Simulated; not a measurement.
# CrO3Cs, r2SCAN: a self-consistent calculation at fixed positions

Program: an electronic-structure code (development build), plane waves with its own PAW datasets. The cell is a known structure type with other elements put in, at an estimated volume. It was generated, and needn't be a real material.

## Input

Lengths are in Å, energies in eV and positions fractional. Keys for the starting density, mixing and convergence are left out.

```yaml
crystal:
  lattice:
    - [3.7347867, 0.0, 0.0]
    - [0.0, 3.7347867, 0.0]
    - [0.0, 0.0, 3.7347867]
  atoms:
    - { symbol: Cr, position: [0.0, 0.0, 0.0], spin: 1.0 }
    - { symbol: O, position: [0.5, 0.0, 0.0] }
    - { symbol: O, position: [0.0, 0.5, 0.0] }
    - { symbol: O, position: [0.0, 0.0, 0.5] }
    - { symbol: Cs, position: [0.5, 0.5, 0.5] }
kpoints:
  mp_grid: { grid: [5, 5, 5], shift: [0.0, 0.0, 0.0] }
magnetization:
  spin_polarized: true
scf:
  occupations: { method: fermi_dirac }
hamiltonian:
  pseudopotentials: { kind: paw }
  xc: r2scan
basis:
  ecutwfc: 500
```

## Result

- Free energy: -10772.7225 eV per cell, -2154.5445 eV per atom (its zero depends on the PAW datasets)
- Energy extrapolated to zero smearing: -10772.6862 eV per cell
- Valence electrons: 41
- k-points at the start of the run: 10
- Spin: collinear
- Total spin moment of the cell: about 1.0 μB

Electrons near each atom are the smooth valence density's integral over a sphere (radii in Å: Cr 1.40, O 0.95, Cs 1.40). The spheres may overlap, only waves up to 11 Å⁻¹ are summed, and the values aren't ionic charges. The spin moments are the program's own, from other spheres that don't overlap.

| Atom | Electrons | Spin moment, μB |
|---|---|---|
| Cr 1 | 15.12 | 1.26 |
| O 2 | 5.77 | -0.13 |
| O 3 | 5.77 | -0.13 |
| O 4 | 5.77 | -0.13 |
| Cs 5 | 6.99 | -0.12 |

Long-wave Fourier components of the smooth valence density, as its integral over the cell times exp(-iG·r), in electrons:

| h k l | d, Å | Re | Im |
|---|---|---|---|
| 0 0 1 | 3.735 | 10.9 | 0.00 |
| 0 1 0 | 3.735 | 10.9 | 0.00 |
| 1 0 0 | 3.735 | 10.9 | 0.00 |
| 0 1 1 | 2.641 | 6.50 | 0.00 |
| 0 1 -1 | 2.641 | 6.50 | 0.00 |
| 1 0 1 | 2.641 | 6.50 | 0.00 |
| 1 0 -1 | 2.641 | 6.50 | 0.00 |
| 1 1 0 | 2.641 | 6.50 | 0.00 |
| 1 -1 0 | 2.641 | 6.50 | 0.00 |
| 1 1 1 | 2.156 | -3.98 | 0.00 |
| 1 1 -1 | 2.156 | -3.98 | 0.00 |
| 1 -1 1 | 2.156 | -3.98 | 0.00 |
| 1 -1 -1 | 2.156 | -3.98 | 0.00 |
| 0 0 2 | 1.867 | 14.6 | 0.00 |

This state isn't known to be the ground state.
